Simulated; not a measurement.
# Y2B4Ru6, PBE: a self-consistent calculation at fixed positions

Program: an electronic-structure code (development build), plane waves with its own PAW datasets. The cell is a slab in vacuum. It was generated, and needn't be a real material.

## Input

Lengths are in Å, energies in eV and positions fractional. Keys for the starting density, mixing and convergence are left out.

```yaml
crystal:
  lattice:
    - [6.255587, 0.0, 0.0]
    - [-2.411217, -4.954766, 0.0]
    - [0.0, 0.0, 13.908117]
  atoms:
    - { symbol: "Y", position: [0.7705, 0.891329, 0.148176] }
    - { symbol: "Y", position: [0.467754, 0.733404, 0.342053] }
    - { symbol: B, position: [0.518223, 0.265744, 0.093972] }
    - { symbol: B, position: [0.228117, 0.099039, 0.281284] }
    - { symbol: B, position: [0.294079, 0.665081, 0.02732] }
    - { symbol: B, position: [0.99723, 0.488366, 0.213465] }
    - { symbol: Ru, position: [0.885756, 0.437665, 0.062253] }
    - { symbol: Ru, position: [0.619581, 0.299659, 0.245901] }
    - { symbol: Ru, position: [0.262286, 0.372739, 0.153676] }
    - { symbol: Ru, position: [0.972645, 0.229809, 0.337494] }
    - { symbol: Ru, position: [0.261212, 0.873737, 0.155325] }
    - { symbol: Ru, position: [0.97445, 0.71024, 0.343889] }
kpoints:
  mp_grid: { grid: [3, 4, 1], shift: [0.5, 0.0, 0.0] }
magnetization:
  spin_polarized: false
scf:
  occupations: { method: fermi_dirac, width: 0.0349 }
  lower_state_search: "off"
hamiltonian:
  pseudopotentials: { kind: paw }
  xc: pbe
basis:
  ecutwfc: 420
```

## Result

- Free energy: -43587.7258 eV per cell, -3632.3105 eV per atom (its zero depends on the PAW datasets)
- Energy extrapolated to zero smearing: -43587.6955 eV per cell
- Valence electrons: 130
- k-points at the start of the run: 7
- Spin: not polarised

Electrons near each atom are the smooth valence density's integral over a sphere (radii in Å: Y 1.40, B 1.15, Ru 1.40). The spheres may overlap, only waves up to 11 Å⁻¹ are summed, and the values aren't ionic charges.

| Atom | Electrons |
|---|---|
| Y 1 | 8.83 |
| Y 2 | 8.80 |
| B 3 | 2.87 |
| B 4 | 2.89 |
| B 5 | 2.39 |
| B 6 | 3.12 |
| Ru 7 | 15.16 |
| Ru 8 | 15.32 |
| Ru 9 | 15.37 |
| Ru 10 | 15.14 |
| Ru 11 | 15.40 |
| Ru 12 | 15.08 |

Long-wave Fourier components of the smooth valence density, as the integral over the cell of the density times exp(-iG·r), in electrons:

| h k l | d, Å | Re | Im |
|---|---|---|---|
| 0 0 1 | 13.908 | 21.5 | -98.5 |
| 0 0 2 | 6.954 | -34.6 | -15.5 |
| 1 0 0 | 5.625 | 17.9 | -2.17 |
| 1 0 1 | 5.215 | -6.53 | -15.0 |
| 1 0 -1 | 5.215 | -0.46 | 4.97 |
| 0 1 0 | 4.955 | -14.1 | -6.94 |
| 1 -1 0 | 4.942 | -16.9 | -5.11 |
| 0 1 1 | 4.667 | -14.8 | 0.00 |
| 0 1 -1 | 4.667 | -1.68 | -12.4 |
| 1 -1 1 | 4.657 | -13.5 | 4.02 |
| 1 -1 -1 | 4.657 | -4.02 | -13.2 |
| 0 0 3 | 4.636 | 5.94 | -11.7 |
| 1 0 2 | 4.373 | -6.38 | 14.7 |
| 1 0 -2 | 4.373 | 17.3 | -8.60 |

This state isn't known to be the ground state.
